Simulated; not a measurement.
# Nb4Cr4N4, r2SCAN: a self-consistent calculation at fixed positions

Program: an electronic-structure code (development build), plane waves with its own PAW datasets. The cell is a crystal's, with a point defect. It was generated, and needn't be a real material.

## Input

Lengths are in Å, energies in eV and positions fractional. Keys for the starting density, mixing and convergence are left out.

```yaml
crystal:
  lattice:
    - [4.357393, 0.255553, 0.069078]
    - [0.255553, 4.351408, 0.08409]
    - [0.118704, 0.144502, 7.668346]
  atoms:
    - { symbol: Nb, position: [0.991973, 0.503501, 0.67867] }
    - { symbol: Nb, position: [0.515941, 0.006127, 0.669151] }
    - { symbol: Cr, position: [0.013277, 0.011681, 0.332267] }
    - { symbol: Nb, position: [0.516882, 0.522148, 0.324319] }
    - { symbol: Nb, position: [0.992107, 0.975687, 0.903034] }
    - { symbol: Cr, position: [0.498045, 0.502407, 0.916895] }
    - { symbol: Cr, position: [0.979158, 0.51681, 0.086411] }
    - { symbol: Cr, position: [0.494106, 0.981681, 0.103523] }
    - { symbol: "N", position: [0.98194, 0.006593, 0.654543] }
    - { symbol: "N", position: [0.496959, 0.480866, 0.640805] }
    - { symbol: "N", position: [0.976648, 0.463304, 0.37837] }
    - { symbol: "N", position: [0.502461, 0.012052, 0.367263] }
kpoints:
  mp_grid: { grid: [4, 4, 3], shift: [0.5, 0.5, 0.5] }
magnetization:
  spin_polarized: false
scf:
  occupations: { method: fermi_dirac }
  lower_state_search: "off"
hamiltonian:
  pseudopotentials: { kind: paw }
  xc: r2scan
basis:
  ecutwfc: 500
```

## Result

- Free energy: -33328.8333 eV per cell, -2777.4028 eV per atom (its zero depends on the PAW datasets)
- Energy extrapolated to zero smearing: -33328.7040 eV per cell
- Valence electrons: 128
- k-points at the start of the run: 24
- Spin: not polarised

Electrons near each atom are the smooth valence density's integral over a sphere (radii in Å: Nb 1.40, Cr 1.40, N 1.02). The spheres may overlap, only waves up to 11 Å⁻¹ are summed, and the values aren't ionic charges.

| Atom | Electrons |
|---|---|
| Nb 1 | 11.65 |
| Nb 2 | 11.71 |
| Cr 3 | 13.46 |
| Nb 4 | 11.53 |
| Nb 5 | 12.02 |
| Cr 6 | 13.67 |
| Cr 7 | 13.65 |
| Cr 8 | 13.72 |
| N 9 | 5.24 |
| N 10 | 5.05 |
| N 11 | 4.96 |
| N 12 | 4.98 |

Long-wave Fourier components of the smooth valence density, as the integral over the cell of the density times exp(-iG·r), in electrons:

| h k l | d, Å | Re | Im |
|---|---|---|---|
| 0 0 1 | 7.662 | 8.07 | -1.80 |
| 1 0 0 | 4.334 | -0.08 | 3.93 |
| 0 1 0 | 4.327 | 0.09 | 2.49 |
| 0 0 2 | 3.831 | -6.40 | 0.01 |
| 0 1 1 | 3.826 | -4.00 | 0.87 |
| 1 0 1 | 3.818 | -3.39 | -0.66 |
| 1 0 -1 | 3.728 | -2.10 | 0.56 |
| 0 1 -1 | 3.712 | -5.33 | 7.98 |
| 1 1 0 | 3.257 | -0.10 | -3.13 |
| 1 1 1 | 3.050 | -9.16 | 4.25 |
| 1 1 -1 | 2.947 | 3.69 | -2.09 |
| 0 1 2 | 2.920 | -4.44 | 0.96 |
| 1 0 2 | 2.911 | -0.93 | 2.12 |
| 1 -1 0 | 2.898 | 0.22 | -1.55 |

This state isn't known to be the ground state. Spin polarisation was switched off, and a magnetic state may lie much lower.
